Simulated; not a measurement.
# Te2AsKO4, PBE: a self-consistent calculation at fixed positions

Program: an electronic-structure code (development build), plane waves with its own PAW datasets. The cell is a known structure type with other elements put in, then strained and with its atoms displaced. It was generated, and needn't be a real material.

## Input

Lengths are in Å, energies in eV and positions fractional. Keys for the starting density, mixing and convergence are left out.

```yaml
crystal:
  lattice:
    - [-3.234423, 3.225777, 3.832731]
    - [3.169025, -3.240149, 3.790195]
    - [3.218059, 3.223785, -3.844711]
  atoms:
    - { symbol: Te, position: [0.234929, 0.724584, 0.483001] }
    - { symbol: Te, position: [0.752718, 0.264339, 0.528217] }
    - { symbol: As, position: [0.014768, 0.998733, 0.996099] }
    - { symbol: K, position: [0.485645, 0.486963, 0.994261] }
    - { symbol: O, position: [0.049703, 0.703594, 0.017734] }
    - { symbol: O, position: [0.306834, 0.307685, 0.34524] }
    - { symbol: O, position: [0.707085, 0.030142, 0.991929] }
    - { symbol: O, position: [0.965872, 0.959298, 0.655547] }
kpoints:
  mp_grid: { grid: [4, 4, 4], shift: [0.0, 0.5, 0.0] }
magnetization:
  spin_polarized: false
scf:
  occupations: { method: fermi_dirac }
  lower_state_search: "off"
hamiltonian:
  pseudopotentials: { kind: paw }
  xc: pbe
basis:
  ecutwfc: 420
```

## Result

- Free energy: -22618.0648 eV per cell, -2827.2581 eV per atom (its zero depends on the PAW datasets)
- Energy extrapolated to zero smearing: -22617.9904 eV per cell
- Valence electrons: 80
- k-points at the start of the run: 32
- Spin: not polarised

Electrons near each atom are the smooth valence density's integral over a sphere (radii in Å: Te 1.40, As 1.40, K 1.40, O 0.95). The spheres may overlap, only waves up to 11 Å⁻¹ are summed, and the values aren't ionic charges.

| Atom | Electrons |
|---|---|
| Te 1 | 13.80 |
| Te 2 | 13.82 |
| As 3 | 15.11 |
| K 4 | 7.81 |
| O 5 | 5.56 |
| O 6 | 5.57 |
| O 7 | 5.52 |
| O 8 | 5.56 |

Long-wave Fourier components of the smooth valence density, as its integral over the cell times exp(-iG·r), in electrons:

| h k l | d, Å | Re | Im |
|---|---|---|---|
| 1 0 -1 | 4.937 | 14.9 | -1.16 |
| 0 1 -1 | 4.933 | 11.7 | -0.72 |
| 1 0 0 | 4.914 | 13.9 | -1.96 |
| 0 1 0 | 4.854 | 9.43 | -0.16 |
| 1 -1 0 | 4.550 | -0.68 | -1.01 |
| 0 0 1 | 4.526 | -0.95 | 1.10 |
| 1 1 -1 | 3.811 | -6.54 | -2.71 |
| 1 -1 1 | 3.225 | 25.1 | -0.48 |
| 1 -1 -1 | 3.193 | 25.3 | -0.38 |
| 1 1 -2 | 2.937 | 32.1 | 15.3 |
| 2 0 -1 | 2.935 | 31.0 | -12.1 |
| 0 2 -1 | 2.908 | 32.0 | -10.8 |
| 1 1 0 | 2.894 | 32.3 | 14.8 |
| 2 -1 0 | 2.702 | 0.99 | -10.7 |

This state isn't known to be the ground state.
